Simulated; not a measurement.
# Si4Hf4Pt4, PBE: a self-consistent calculation at fixed positions

Program: an electronic-structure code (development build), plane waves with its own PAW datasets. The cell is strained, with displaced atoms. It was generated, and needn't be a real material.

## Input

Lengths are in Å, energies in eV and positions fractional. Keys for the starting density, mixing and convergence are left out.

```yaml
crystal:
  lattice:
    - [6.361062, -0.003128, -0.029524]
    - [-0.001855, 3.794126, -0.007315]
    - [-0.033838, -0.014141, 7.302587]
  atoms:
    - { symbol: Si, position: [0.764674, 0.236555, 0.609101] }
    - { symbol: Si, position: [0.754913, 0.771097, 0.108888] }
    - { symbol: Si, position: [0.2657, 0.247303, 0.879638] }
    - { symbol: Si, position: [0.250704, 0.745279, 0.386873] }
    - { symbol: Hf, position: [0.04688, 0.227973, 0.175179] }
    - { symbol: Hf, position: [0.478091, 0.741857, 0.688566] }
    - { symbol: Hf, position: [0.537692, 0.275267, 0.305439] }
    - { symbol: Hf, position: [0.974001, 0.708261, 0.828487] }
    - { symbol: Pt, position: [0.173054, 0.216971, 0.571478] }
    - { symbol: Pt, position: [0.3515, 0.766037, 0.054164] }
    - { symbol: Pt, position: [0.652074, 0.235952, 0.939097] }
    - { symbol: Pt, position: [0.862237, 0.72283, 0.445659] }
kpoints:
  mp_grid: { grid: [3, 5, 3], shift: [0.0, 0.0, 0.5] }
magnetization:
  spin_polarized: false
scf:
  occupations: { method: fermi_dirac, width: 0.1319 }
  lower_state_search: "off"
hamiltonian:
  pseudopotentials: { kind: paw }
  xc: pbe
basis:
  ecutwfc: 420
```

## Result

- Free energy: -115531.3811 eV per cell, -9627.6151 eV per atom (its zero depends on the PAW datasets)
- Energy extrapolated to zero smearing: -115531.2947 eV per cell
- Valence electrons: 192
- k-points at the start of the run: 23
- Spin: not polarised

Electrons near each atom are the smooth valence density's integral over a sphere (radii in Å: Si 1.40, Hf 1.40, Pt 1.40). The spheres may overlap, only waves up to 11 Å⁻¹ are summed, and the values aren't ionic charges.

| Atom | Electrons |
|---|---|
| Si 1 | 4.23 |
| Si 2 | 4.31 |
| Si 3 | 4.52 |
| Si 4 | 4.23 |
| Hf 5 | 24.26 |
| Hf 6 | 24.29 |
| Hf 7 | 24.23 |
| Hf 8 | 24.30 |
| Pt 9 | 17.51 |
| Pt 10 | 17.55 |
| Pt 11 | 17.55 |
| Pt 12 | 17.45 |

Long-wave Fourier components of the smooth valence density, as the integral over the cell of the density times exp(-iG·r), in electrons:

| h k l | d, Å | Re | Im |
|---|---|---|---|
| 0 0 1 | 7.302 | 5.36 | 1.82 |
| 1 0 0 | 6.361 | -1.31 | -2.49 |
| 1 0 -1 | 4.819 | 3.98 | -0.29 |
| 1 0 1 | 4.774 | 3.75 | -0.82 |
| 0 1 0 | 3.794 | -3.28 | -0.20 |
| 0 0 2 | 3.651 | -13.4 | -1.65 |
| 0 1 -1 | 3.372 | 47.9 | 2.04 |
| 0 1 1 | 3.361 | -43.5 | -3.83 |
| 1 -1 0 | 3.260 | 1.48 | -7.06 |
| 1 1 0 | 3.257 | -1.43 | -3.94 |
| 2 0 0 | 3.180 | 45.0 | -4.93 |
| 1 0 -2 | 3.179 | 37.0 | -1.75 |
| 1 0 2 | 3.154 | -26.2 | 2.35 |
| 1 1 -1 | 2.983 | 18.5 | 8.94 |

This state isn't known to be the ground state.
